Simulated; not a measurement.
# Ta4Sn8, PBE: a self-consistent calculation at fixed positions

Program: an electronic-structure code (development build), plane waves with its own PAW datasets. The cell is a slab in vacuum. It was generated, and needn't be a real material.

## Input

Lengths are in Å, energies in eV and positions fractional. Keys for the starting density, mixing and convergence are left out.

```yaml
crystal:
  lattice:
    - [5.638277, 0.0, 0.0]
    - [2.84071, -4.920019, 0.0]
    - [0.0, 0.0, 25.17276454]
  atoms:
    - { symbol: Ta, position: [0.010804, 0.052365, 0.44398695] }
    - { symbol: Ta, position: [0.55948, 0.058446, 0.63196214] }
    - { symbol: Ta, position: [0.087733, 0.502941, 0.44528862] }
    - { symbol: Ta, position: [0.048098, 0.572801, 0.64228018] }
    - { symbol: Sn, position: [0.853358, 0.324631, 0.33766653] }
    - { symbol: Sn, position: [0.233561, 0.593601, 0.35901534] }
    - { symbol: Sn, position: [0.178347, 0.187023, 0.52796751] }
    - { symbol: Sn, position: [0.861564, 0.857829, 0.53142889] }
    - { symbol: Sn, position: [0.000252, 0.046919, 0.66233347] }
    - { symbol: Sn, position: [0.501509, 0.98228, 0.39909809] }
    - { symbol: Sn, position: [0.56811, 0.538756, 0.60928628] }
    - { symbol: Sn, position: [0.558328, 0.51805, 0.46535114] }
kpoints:
  mp_grid: { grid: [4, 4, 1], shift: [0.0, 0.5, 0.0] }
magnetization:
  spin_polarized: false
scf:
  occupations: { method: fermi_dirac, width: 0.0392 }
  lower_state_search: "off"
hamiltonian:
  pseudopotentials: { kind: paw }
  xc: pbe
efield:
  axis: 3
  dipole_correction: true
basis:
  ecutwfc: 420
```

## Result

- Free energy: -87915.1232 eV per cell, -7326.2603 eV per atom (its zero depends on the PAW datasets)
- Energy extrapolated to zero smearing: -87915.0952 eV per cell
- Valence electrons: 164
- k-points at the start of the run: 8
- Spin: not polarised

Electrons near each atom are the smooth valence density's integral over a sphere (radii in Å: Ta 1.40, Sn 1.40). The spheres may overlap, only waves up to 11 Å⁻¹ are summed, and the values aren't ionic charges.

| Atom | Electrons |
|---|---|
| Ta 1 | 11.41 |
| Ta 2 | 11.18 |
| Ta 3 | 11.53 |
| Ta 4 | 11.10 |
| Sn 5 | 12.11 |
| Sn 6 | 12.39 |
| Sn 7 | 12.41 |
| Sn 8 | 12.33 |
| Sn 9 | 12.46 |
| Sn 10 | 12.26 |
| Sn 11 | 12.33 |
| Sn 12 | 12.43 |

Long-wave Fourier components of the smooth valence density, as its integral over the cell times exp(-iG·r), in electrons:

| h k l | d, Å | Re | Im |
|---|---|---|---|
| 0 0 1 | 25.173 | -127 | 2.72 |
| 0 0 2 | 12.586 | 44.4 | 0.13 |
| 0 0 3 | 8.391 | 23.2 | -8.93 |
| 0 0 4 | 6.293 | -37.7 | 18.4 |
| 0 0 5 | 5.035 | 9.31 | -22.0 |
| 0 1 0 | 4.920 | -3.33 | -5.60 |
| 1 1 0 | 4.901 | 5.12 | 1.00 |
| 1 0 0 | 4.883 | 17.8 | -0.26 |
| 0 1 1 | 4.829 | -1.38 | 14.4 |
| 0 1 -1 | 4.829 | 5.22 | -8.83 |
| 1 1 1 | 4.811 | -6.74 | -2.74 |
| 1 1 -1 | 4.811 | 4.99 | 1.26 |
| 1 0 1 | 4.793 | -17.0 | 3.05 |
| 1 0 -1 | 4.793 | -6.41 | -0.46 |

This state isn't known to be the ground state.
